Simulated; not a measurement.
# Mn2Ag4, a composed functional: a self-consistent calculation at fixed positions

Program: an electronic-structure code (development build), plane waves with its own PAW datasets. The cell is a known structure type with other elements put in, then strained and with its atoms displaced. It was generated, and needn't be a real material.

## Input

Lengths are in Å, energies in eV and positions fractional. Keys for the starting density, mixing and convergence are left out.

```yaml
crystal:
  lattice:
    - [5.707861, 0.004861, 0.012855]
    - [0.004861, 5.676481, -0.00293]
    - [0.008731, -0.00199, 3.858616]
  atoms:
    - { symbol: Mn, position: [0.994508, 0.99145, 0.005691] }
    - { symbol: Mn, position: [0.516763, 0.488125, 0.511812] }
    - { symbol: Ag, position: [0.286165, 0.320469, 0.011601] }
    - { symbol: Ag, position: [0.217394, 0.803544, 0.490465] }
    - { symbol: Ag, position: [0.699695, 0.68672, 0.051441] }
    - { symbol: Ag, position: [0.815707, 0.209688, 0.505318] }
kpoints:
  mp_grid: { grid: [3, 3, 5], shift: [0.5, 0.0, 0.0] }
magnetization:
  spin_polarized: false
scf:
  occupations: { method: gaussian, width: 0.1486 }
  lower_state_search: "off"
hamiltonian:
  pseudopotentials: { kind: paw }
  xc: { exchange: b88, correlation: vwn5 }
basis:
  ecutwfc: 420
```

## Result

- Free energy: -38507.3347 eV per cell, -6417.8891 eV per atom (its zero depends on the PAW datasets)
- Energy extrapolated to zero smearing: -38507.2262 eV per cell
- Valence electrons: 106
- k-points at the start of the run: 23
- Spin: not polarised

Electrons near each atom are the smooth valence density's integral over a sphere (radii in Å: Mn 1.40, Ag 1.40). The spheres may overlap, only waves up to 11 Å⁻¹ are summed, and the values aren't ionic charges.

| Atom | Electrons |
|---|---|
| Mn 1 | 14.53 |
| Mn 2 | 14.70 |
| Ag 3 | 18.11 |
| Ag 4 | 18.11 |
| Ag 5 | 18.18 |
| Ag 6 | 18.18 |

Long-wave Fourier components of the smooth valence density, as its integral over the cell times exp(-iG·r), in electrons:

| h k l | d, Å | Re | Im |
|---|---|---|---|
| 1 0 0 | 5.708 | 1.20 | 0.40 |
| 0 1 0 | 5.676 | -3.91 | -0.38 |
| 1 1 0 | 4.028 | 30.6 | -4.14 |
| 1 -1 0 | 4.021 | 28.8 | 1.11 |
| 0 0 1 | 3.859 | -0.75 | -5.67 |
| 1 0 1 | 3.203 | 8.42 | -0.52 |
| 0 1 -1 | 3.193 | -0.90 | 0.61 |
| 1 0 -1 | 3.190 | 4.82 | -1.23 |
| 0 1 1 | 3.190 | 7.58 | 2.01 |
| 2 0 0 | 2.854 | -20.1 | 0.81 |
| 0 2 0 | 2.838 | -16.1 | 4.95 |
| 1 1 1 | 2.790 | -43.4 | 8.23 |
| 1 -1 1 | 2.790 | 42.0 | -1.99 |
| 1 1 -1 | 2.783 | -39.5 | 1.02 |

This state isn't known to be the ground state.
